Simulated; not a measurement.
# Li2GeTeO6, a composed functional: a self-consistent calculation at fixed positions

Program: an electronic-structure code (development build), plane waves with its own PAW datasets. The cell is strained, with displaced atoms. It was generated, and needn't be a real material.

## Input

Lengths are in Å, energies in eV and positions fractional. Keys for the starting density, mixing and convergence are left out.

```yaml
crystal:
  lattice:
    - [2.451697, 4.250942, -0.004252]
    - [-2.460827, 4.256213, -0.002651]
    - [0.001512, -2.83953, 4.699077]
  atoms:
    - { symbol: Li, position: [0.299254, 0.291627, 0.912741] }
    - { symbol: Li, position: [0.019065, 0.049577, 0.097527] }
    - { symbol: Ge, position: [0.494162, 0.514337, 0.520957] }
    - { symbol: Te, position: [0.823214, 0.838652, 0.468655] }
    - { symbol: O, position: [0.862564, 0.632793, 0.729019] }
    - { symbol: O, position: [0.244588, 0.876568, 0.717494] }
    - { symbol: O, position: [0.654079, 0.227071, 0.720923] }
    - { symbol: O, position: [0.098941, 0.463677, 0.278499] }
    - { symbol: O, position: [0.691866, 0.109631, 0.259063] }
    - { symbol: O, position: [0.432002, 0.735721, 0.263283] }
kpoints:
  mp_grid: { grid: [5, 5, 4], shift: [0.0, 0.5, 0.0] }
magnetization:
  spin_polarized: false
scf:
  occupations: { method: fermi_dirac }
  lower_state_search: "off"
hamiltonian:
  pseudopotentials: { kind: paw }
  xc: { exchange: r2scan, correlation: pbesol }
basis:
  ecutwfc: 500
```

## Result

- Free energy: -15145.0112 eV per cell, -1514.5011 eV per atom (its zero depends on the PAW datasets)
- Energy extrapolated to zero smearing: -15145.0112 eV per cell
- Valence electrons: 72
- k-points at the start of the run: 51
- Spin: not polarised

Electrons near each atom are the smooth valence density's integral over a sphere (radii in Å: Li 1.40, Ge 1.40, Te 1.40, O 0.95). The spheres may overlap, only waves up to 11 Å⁻¹ are summed, and the values aren't ionic charges.

| Atom | Electrons |
|---|---|
| Li 1 | 3.15 |
| Li 2 | 3.38 |
| Ge 3 | 14.96 |
| Te 4 | 15.76 |
| O 5 | 5.83 |
| O 6 | 5.92 |
| O 7 | 5.96 |
| O 8 | 5.94 |
| O 9 | 5.92 |
| O 10 | 5.83 |

Long-wave Fourier components of the smooth valence density, as its integral over the cell times exp(-iG·r), in electrons:

| h k l | d, Å | Re | Im |
|---|---|---|---|
| 0 0 1 | 4.697 | -23.8 | -1.07 |
| 0 1 0 | 4.076 | -3.93 | 10.8 |
| 1 1 -1 | 4.074 | -8.51 | -11.9 |
| 1 0 0 | 4.068 | -6.16 | 10.0 |
| 0 1 -1 | 3.645 | 5.52 | -10.6 |
| 1 0 -1 | 3.642 | 7.10 | -9.66 |
| 1 1 0 | 3.639 | 6.73 | 10.7 |
| 1 1 -2 | 2.715 | 8.07 | 13.5 |
| 0 1 1 | 2.714 | 6.28 | -11.3 |
| 1 0 1 | 2.710 | 5.61 | -9.19 |
| 1 2 -1 | 2.458 | 7.58 | -0.08 |
| 1 -1 0 | 2.456 | 6.29 | 2.15 |
| 2 1 -1 | 2.454 | 11.3 | 0.23 |
| 0 1 -2 | 2.350 | -2.85 | 3.32 |

This state isn't known to be the ground state.
